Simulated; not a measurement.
# Mn4O8H4, PBE +U: a self-consistent calculation at fixed positions

Program: an electronic-structure code (development build), plane waves with its own PAW datasets. The cell is a known structure type with other elements put in, at an estimated volume. It was generated, and needn't be a real material.

## Input

Lengths are in Å, energies in eV and positions fractional. Keys for the starting density, mixing and convergence are left out.

```yaml
crystal:
  lattice:
    - [2.94491918, 5.1007455, 0.0]
    - [-1.47245959, 2.55037275, 0.0]
    - [0.0, 0.0, 9.08231736]
  atoms:
    - { symbol: Mn, position: [0.0, 0.0, 0.0], spin: 4.5 }
    - { symbol: Mn, position: [0.5, 0.0, 0.0], spin: 4.5 }
    - { symbol: Mn, position: [0.0, 0.0, 0.5], spin: 4.5 }
    - { symbol: Mn, position: [0.5, 0.0, 0.5], spin: 4.5 }
    - { symbol: O, position: [0.166665, 0.33334, 0.1077] }
    - { symbol: O, position: [0.666665, 0.33334, 0.1077] }
    - { symbol: O, position: [0.33333, 0.66667, 0.6077] }
    - { symbol: O, position: [0.83333, 0.66667, 0.6077] }
    - { symbol: O, position: [0.166665, 0.33334, 0.3923] }
    - { symbol: O, position: [0.666665, 0.33334, 0.3923] }
    - { symbol: O, position: [0.333335, 0.66667, 0.8923] }
    - { symbol: O, position: [0.833335, 0.66667, 0.8923] }
    - { symbol: H, position: [0.166665, 0.33334, 0.25] }
    - { symbol: H, position: [0.666665, 0.33334, 0.25] }
    - { symbol: H, position: [0.33333, 0.66667, 0.75] }
    - { symbol: H, position: [0.83333, 0.66667, 0.75] }
kpoints:
  mp_grid: { grid: [4, 7, 2], shift: [0.5, 0.0, 0.5] }
magnetization:
  spin_polarized: true
scf:
  occupations: { method: gaussian, width: 0.0594 }
  lower_state_search: full
hamiltonian:
  pseudopotentials: { kind: paw }
  xc: pbe
  hubbard:
    projectors: all-electron-ortho-atomic
    sites:
      - { species: Mn, l: d, u_eff: 2.94 }
      - { species: O, l: p, u_eff: 4.96 }
basis:
  ecutwfc: 420
```

## Result

- Free energy: -20178.0424 eV per cell, -1261.1277 eV per atom (its zero depends on the PAW datasets)
- Energy extrapolated to zero smearing: -20178.0424 eV per cell
- Valence electrons: 112
- k-points at the start of the run: 28 (the crystal's symmetry wasn't imposed)
- Spin: collinear
- Total spin moment of the cell: about 0.0 μB

Electrons near each atom are the smooth valence density's integral over a sphere (radii in Å: Mn 1.40, O 0.95, H 0.66). The spheres may overlap, only waves up to 11 Å⁻¹ are summed, and the values aren't ionic charges. The spin moments are the program's own, from other spheres that don't overlap.

| Atom | Electrons | Spin moment, μB |
|---|---|---|
| Mn 1 | 15.25 | 3.36 |
| Mn 2 | 15.25 | -3.36 |
| Mn 3 | 15.25 | -3.36 |
| Mn 4 | 15.25 | 3.36 |
| O 5 | 5.87 | 0.07 |
| O 6 | 5.87 | -0.07 |
| O 7 | 5.87 | 0.07 |
| O 8 | 5.87 | -0.07 |
| O 9 | 5.87 | -0.07 |
| O 10 | 5.87 | 0.07 |
| O 11 | 5.87 | -0.07 |
| O 12 | 5.87 | 0.07 |
| H 13 | 0.65 | 0.00 |
| H 14 | 0.65 | 0.00 |
| H 15 | 0.65 | 0.00 |
| H 16 | 0.65 | 0.00 |

Long-wave Fourier components of the smooth valence density, as the integral over the cell of the density times exp(-iG·r), in electrons:

| h k l | d, Å | Re | Im |
|---|---|---|---|
| 0 0 2 | 4.541 | 55.6 | 0.00 |
| 0 1 0 | 2.550 | 19.7 | 0.00 |
| 2 0 0 | 2.550 | 19.8 | 0.00 |
| 2 1 0 | 2.550 | 19.7 | 0.00 |
| 0 1 1 | 2.455 | -18.2 | 0.00 |
| 0 1 -1 | 2.455 | 18.2 | 0.00 |
| 2 0 1 | 2.455 | -18.3 | 0.00 |
| 2 0 -1 | 2.455 | 18.3 | 0.00 |
| 2 1 1 | 2.455 | 18.2 | 0.00 |
| 2 1 -1 | 2.455 | -18.2 | 0.00 |
| 0 0 4 | 2.271 | 8.79 | 0.00 |
| 0 1 2 | 2.224 | 30.6 | 0.00 |
| 0 1 -2 | 2.224 | 30.6 | 0.00 |
| 2 0 2 | 2.224 | 30.8 | 0.00 |

This state isn't known to be the ground state.
